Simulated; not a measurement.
# V11Rh4, PBE: a self-consistent calculation at fixed positions

Program: an electronic-structure code (development build), plane waves with its own PAW datasets. The cell is a crystal's, with a point defect. It was generated, and needn't be a real material.

## Input

Lengths are in Å, energies in eV and positions fractional. Keys for the starting density, mixing and convergence are left out.

```yaml
crystal:
  lattice:
    - [5.011834, 0.094737, -4.891269]
    - [0.090534, 4.764233, -0.004203]
    - [4.838524, 0.086331, 4.717958]
  atoms:
    - { symbol: V, position: [0.365829, 0.998371, 0.872995] }
    - { symbol: V, position: [0.87772, 0.005857, 0.366385] }
    - { symbol: V, position: [0.745921, 0.751563, 0.745283] }
    - { symbol: V, position: [0.12857, 0.006353, 0.624213] }
    - { symbol: V, position: [0.61183, 0.996259, 0.123684] }
    - { symbol: V, position: [0.251038, 0.252021, 0.263691] }
    - { symbol: V, position: [0.749751, 0.256283, 0.756217] }
    - { symbol: V, position: [0.126526, 0.515928, 0.882804] }
    - { symbol: V, position: [0.627388, 0.510398, 0.373921] }
    - { symbol: V, position: [0.368037, 0.486687, 0.62671] }
    - { symbol: V, position: [0.865762, 0.504354, 0.122564] }
    - { symbol: Rh, position: [0.992433, 0.006095, 0.006877] }
    - { symbol: Rh, position: [0.490815, 0.004403, 0.496501] }
    - { symbol: Rh, position: [0.004735, 0.492688, 0.49515] }
    - { symbol: Rh, position: [0.495053, 0.50786, 0.989192] }
kpoints:
  mp_grid: { grid: [3, 4, 3], shift: [0.5, 0.0, 0.5] }
magnetization:
  spin_polarized: false
scf:
  occupations: { method: fermi_dirac }
  lower_state_search: "off"
hamiltonian:
  pseudopotentials: { kind: paw }
  xc: pbe
basis:
  ecutwfc: 420
```

## Result

- Free energy: -57649.9241 eV per cell, -3843.3283 eV per atom (its zero depends on the PAW datasets)
- Energy extrapolated to zero smearing: -57649.6540 eV per cell
- Valence electrons: 211
- k-points at the start of the run: 19
- Spin: not polarised

Electrons near each atom are the smooth valence density's integral over a sphere (radii in Å: V 1.40, Rh 1.40). The spheres may overlap, only waves up to 11 Å⁻¹ are summed, and the values aren't ionic charges.

| Atom | Electrons |
|---|---|
| V 1 | 12.38 |
| V 2 | 12.31 |
| V 3 | 12.37 |
| V 4 | 12.37 |
| V 5 | 12.33 |
| V 6 | 12.04 |
| V 7 | 12.39 |
| V 8 | 12.36 |
| V 9 | 12.35 |
| V 10 | 12.40 |
| V 11 | 12.42 |
| Rh 12 | 16.42 |
| Rh 13 | 16.44 |
| Rh 14 | 16.41 |
| Rh 15 | 16.44 |

Long-wave Fourier components of the smooth valence density, as the integral over the cell of the density times exp(-iG·r), in electrons:

| h k l | d, Å | Re | Im |
|---|---|---|---|
| 1 0 0 | 6.999 | -0.69 | 9.37 |
| 0 0 1 | 6.754 | 0.12 | 10.8 |
| 1 0 1 | 4.920 | 11.2 | 1.01 |
| 1 0 -1 | 4.802 | -11.6 | 4.16 |
| 0 1 0 | 4.762 | -0.34 | -10.7 |
| 1 1 0 | 3.988 | -10.6 | -2.33 |
| 0 1 1 | 3.939 | -9.36 | 1.58 |
| 1 -1 0 | 3.888 | 10.2 | 0.36 |
| 0 1 -1 | 3.847 | 8.79 | 4.52 |
| 2 0 0 | 3.499 | 18.0 | 2.15 |
| 1 1 1 | 3.487 | 13.4 | 11.0 |
| 1 1 -1 | 3.383 | 14.2 | -9.13 |
| 1 -1 -1 | 3.380 | 7.71 | 9.37 |
| 0 0 2 | 3.377 | 19.5 | 3.46 |

This state isn't known to be the ground state.
